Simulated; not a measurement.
# Au3In3La3, r2SCAN: a self-consistent calculation at fixed positions

Program: an electronic-structure code (development build), plane waves with its own PAW datasets. The cell is strained, with displaced atoms. It was generated, and needn't be a real material.

## Input

Lengths are in Å, energies in eV and positions fractional. Keys for the starting density, mixing and convergence are left out.

```yaml
crystal:
  lattice:
    - [7.582225, 0.028855, -0.013776]
    - [-3.766123, 6.67883, -0.018191]
    - [-0.007693, -0.016171, 4.252174]
  atoms:
    - { symbol: Au, position: [0.03591, 0.014749, 0.459634] }
    - { symbol: In, position: [0.268783, 0.042449, 0.970419] }
    - { symbol: In, position: [0.742785, 0.743373, 0.04196] }
    - { symbol: In, position: [0.989311, 0.226571, 0.990931] }
    - { symbol: Au, position: [0.310793, 0.64445, 0.007883] }
    - { symbol: Au, position: [0.645656, 0.358375, 0.009437] }
    - { symbol: La, position: [0.557394, 0.966487, 0.481388] }
    - { symbol: La, position: [0.394496, 0.432236, 0.558209] }
    - { symbol: La, position: [0.999779, 0.571073, 0.602831] }
kpoints:
  mp_grid: { grid: [3, 3, 4], shift: [0.5, 0.5, 0.0] }
magnetization:
  spin_polarized: false
scf:
  occupations: { method: fermi_dirac, width: 0.0293 }
  lower_state_search: "off"
hamiltonian:
  pseudopotentials: { kind: paw }
  xc: r2scan
basis:
  ecutwfc: 500
```

## Result

- Free energy: -75125.6941 eV per cell, -8347.2993 eV per atom (its zero depends on the PAW datasets)
- Energy extrapolated to zero smearing: -75125.6844 eV per cell
- Valence electrons: 129
- k-points at the start of the run: 19
- Spin: not polarised

Electrons near each atom are the smooth valence density's integral over a sphere (radii in Å: Au 1.40, In 1.40, La 1.40). The spheres may overlap, only waves up to 11 Å⁻¹ are summed, and the values aren't ionic charges.

| Atom | Electrons |
|---|---|
| Au 1 | 18.03 |
| In 2 | 11.68 |
| In 3 | 11.60 |
| In 4 | 11.61 |
| Au 5 | 18.13 |
| Au 6 | 18.03 |
| La 7 | 8.21 |
| La 8 | 8.36 |
| La 9 | 8.29 |

Long-wave Fourier components of the smooth valence density, as its integral over the cell times exp(-iG·r), in electrons:

| h k l | d, Å | Re | Im |
|---|---|---|---|
| 0 1 0 | 6.693 | 0.70 | -2.33 |
| 1 0 0 | 6.619 | 3.15 | -7.57 |
| 1 -1 0 | 6.576 | 11.8 | -1.02 |
| 0 0 1 | 4.252 | 26.6 | -0.09 |
| 1 1 0 | 3.858 | 22.2 | -10.8 |
| 1 -2 0 | 3.833 | 28.9 | -2.40 |
| 2 -1 0 | 3.791 | 24.9 | 9.41 |
| 0 1 -1 | 3.601 | -19.8 | 3.96 |
| 1 0 -1 | 3.589 | -18.6 | 2.70 |
| 0 1 1 | 3.577 | -15.1 | -7.86 |
| 1 -1 1 | 3.572 | -7.48 | -6.93 |
| 1 -1 -1 | 3.570 | -10.9 | 3.73 |
| 1 0 1 | 3.566 | -9.67 | 2.84 |
| 0 2 0 | 3.346 | 8.11 | -7.73 |

This state isn't known to be the ground state.
